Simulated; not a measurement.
# Ga2F5C, a composed functional: a self-consistent calculation at fixed positions

Program: an electronic-structure code (development build), plane waves with its own PAW datasets. The cell is a crystal's, with a point defect. It was generated, and needn't be a real material.

## Input

Lengths are in Å, energies in eV and positions fractional. Keys for the starting density, mixing and convergence are left out.

```yaml
crystal:
  lattice:
    - [5.083987, -0.051623, 0.202514]
    - [-2.5867, 4.365515, -0.169722]
    - [-2.381938, 1.40408, 4.194751]
  atoms:
    - { symbol: Ga, position: [0.023503, 0.050092, 0.965765] }
    - { symbol: Ga, position: [0.558027, 0.540694, 0.529759] }
    - { symbol: F, position: [0.161657, 0.637467, 0.317188] }
    - { symbol: F, position: [0.358669, 0.296166, 0.253735] }
    - { symbol: F, position: [0.806013, 0.827002, 0.283234] }
    - { symbol: F, position: [0.894595, 0.41106, 0.788404] }
    - { symbol: F, position: [0.675148, 0.74283, 0.769014] }
    - { symbol: C, position: [0.222307, 0.12371, 0.720307] }
kpoints:
  mp_grid: { grid: [4, 4, 4], shift: [0.0, 0.0, 0.0] }
magnetization:
  spin_polarized: false
scf:
  occupations: { method: cold, width: 0.0127 }
  lower_state_search: "off"
hamiltonian:
  pseudopotentials: { kind: paw }
  xc: { exchange: { rpw86: 0.11, pbe: 0.89 }, correlation: lyp }
basis:
  ecutwfc: 420
```

## Result

- Free energy: -11869.3834 eV per cell, -1483.6729 eV per atom (its zero depends on the PAW datasets)
- Energy extrapolated to zero smearing: -11869.3833 eV per cell
- Valence electrons: 65
- k-points at the start of the run: 36
- Spin: not polarised

Electrons near each atom are the smooth valence density's integral over a sphere (radii in Å: Ga 1.40, F 0.96, C 1.06). The spheres may overlap, only waves up to 11 Å⁻¹ are summed, and the values aren't ionic charges.

| Atom | Electrons |
|---|---|
| Ga 1 | 13.21 |
| Ga 2 | 14.30 |
| F 3 | 6.67 |
| F 4 | 6.76 |
| F 5 | 6.81 |
| F 6 | 6.76 |
| F 7 | 6.90 |
| C 8 | 3.53 |

Long-wave Fourier components of the smooth valence density, as its integral over the cell times exp(-iG·r), in electrons:

| h k l | d, Å | Re | Im |
|---|---|---|---|
| 0 0 1 | 4.307 | -2.40 | 1.35 |
| 1 0 0 | 4.184 | 4.62 | 4.15 |
| 0 1 0 | 4.150 | -6.64 | 4.44 |
| 1 -1 -1 | 4.072 | 0.86 | 2.80 |
| 1 -1 0 | 3.798 | 26.9 | 0.13 |
| 0 1 1 | 3.551 | 20.4 | -8.29 |
| 1 0 -1 | 3.519 | 27.5 | -3.30 |
| 1 0 1 | 2.660 | 6.13 | -0.29 |
| 0 1 -1 | 2.629 | 13.1 | -6.11 |
| 2 -1 -1 | 2.535 | 7.08 | -3.99 |
| 1 -2 -1 | 2.532 | 4.23 | 1.84 |
| 1 -1 -2 | 2.507 | 9.81 | 3.26 |
| 1 1 0 | 2.492 | 2.36 | -4.41 |
| 1 -1 1 | 2.317 | -1.16 | 1.75 |

This state isn't known to be the ground state.
